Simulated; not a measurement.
# BaNd2NiO5, a composed functional: a self-consistent calculation at fixed positions

Program: an electronic-structure code (development build), plane waves with its own PAW datasets. The cell is strained, with displaced atoms. It was generated, and needn't be a real material.

## Input

Lengths are in Å, energies in eV and positions fractional. Keys for the starting density, mixing and convergence are left out.

```yaml
crystal:
  lattice:
    - [-0.082408, 5.942338, -0.111649]
    - [3.761298, -0.053193, 0.071209]
    - [1.731125, 3.054198, -5.759759]
  atoms:
    - { symbol: Ba, position: [0.976028, 0.048466, 0.991956] }
    - { symbol: Nd, position: [0.690199, 0.124733, 0.596964] }
    - { symbol: Nd, position: [0.278971, 0.833329, 0.406313] }
    - { symbol: Ni, position: [0.527131, 0.514622, 0.984523] }
    - { symbol: O, position: [0.083431, 0.310182, 0.297944] }
    - { symbol: O, position: [0.598159, 0.376657, 0.289837] }
    - { symbol: O, position: [0.893145, 0.619935, 0.711213] }
    - { symbol: O, position: [0.388401, 0.624722, 0.741054] }
    - { symbol: O, position: [0.492185, 0.948824, 0.99096] }
kpoints:
  mp_grid: { grid: [4, 5, 3], shift: [0.5, 0.0, 0.0] }
magnetization:
  spin_polarized: false
scf:
  occupations: { method: fermi_dirac }
  lower_state_search: "off"
hamiltonian:
  pseudopotentials: { kind: paw }
  xc:
    exchange: { pbe: { weight: 1.0, kappa: 0.777, mu: 0.19 } }
    correlation: pbe
basis:
  ecutwfc: 420
```

## Result

- Free energy: -29175.8223 eV per cell, -3241.7580 eV per atom (its zero depends on the PAW datasets)
- Energy extrapolated to zero smearing: -29175.2960 eV per cell
- Valence electrons: 86
- k-points at the start of the run: 30
- Spin: not polarised

Electrons near each atom are the smooth valence density's integral over a sphere (radii in Å: Ba 1.40, Nd 1.40, Ni 1.38, O 0.95). The spheres may overlap, only waves up to 11 Å⁻¹ are summed, and the values aren't ionic charges.

| Atom | Electrons |
|---|---|
| Ba 1 | 7.41 |
| Nd 2 | 11.78 |
| Nd 3 | 11.67 |
| Ni 4 | 18.52 |
| O 5 | 5.63 |
| O 6 | 5.61 |
| O 7 | 5.67 |
| O 8 | 5.62 |
| O 9 | 5.83 |

Long-wave Fourier components of the smooth valence density, as its integral over the cell times exp(-iG·r), in electrons:

| h k l | d, Å | Re | Im |
|---|---|---|---|
| 0 0 1 | 5.734 | 6.25 | 2.70 |
| 1 0 1 | 5.354 | -22.1 | 0.53 |
| 1 0 0 | 5.194 | -20.2 | 3.21 |
| 0 1 0 | 3.611 | -8.34 | 1.58 |
| 0 1 1 | 3.533 | -18.6 | -0.11 |
| 1 0 2 | 3.270 | -1.86 | -0.08 |
| 1 -1 0 | 3.215 | 0.79 | 2.41 |
| 1 0 -1 | 3.161 | -5.04 | 4.93 |
| 1 1 1 | 3.138 | -1.03 | -7.65 |
| 2 0 1 | 2.969 | 15.5 | 0.01 |
| 1 -1 1 | 2.868 | 18.3 | 1.34 |
| 0 0 2 | 2.867 | 9.32 | 5.33 |
| 1 1 0 | 2.766 | 19.2 | -5.76 |
| 1 -1 -1 | 2.744 | 22.8 | 2.07 |

This state isn't known to be the ground state.
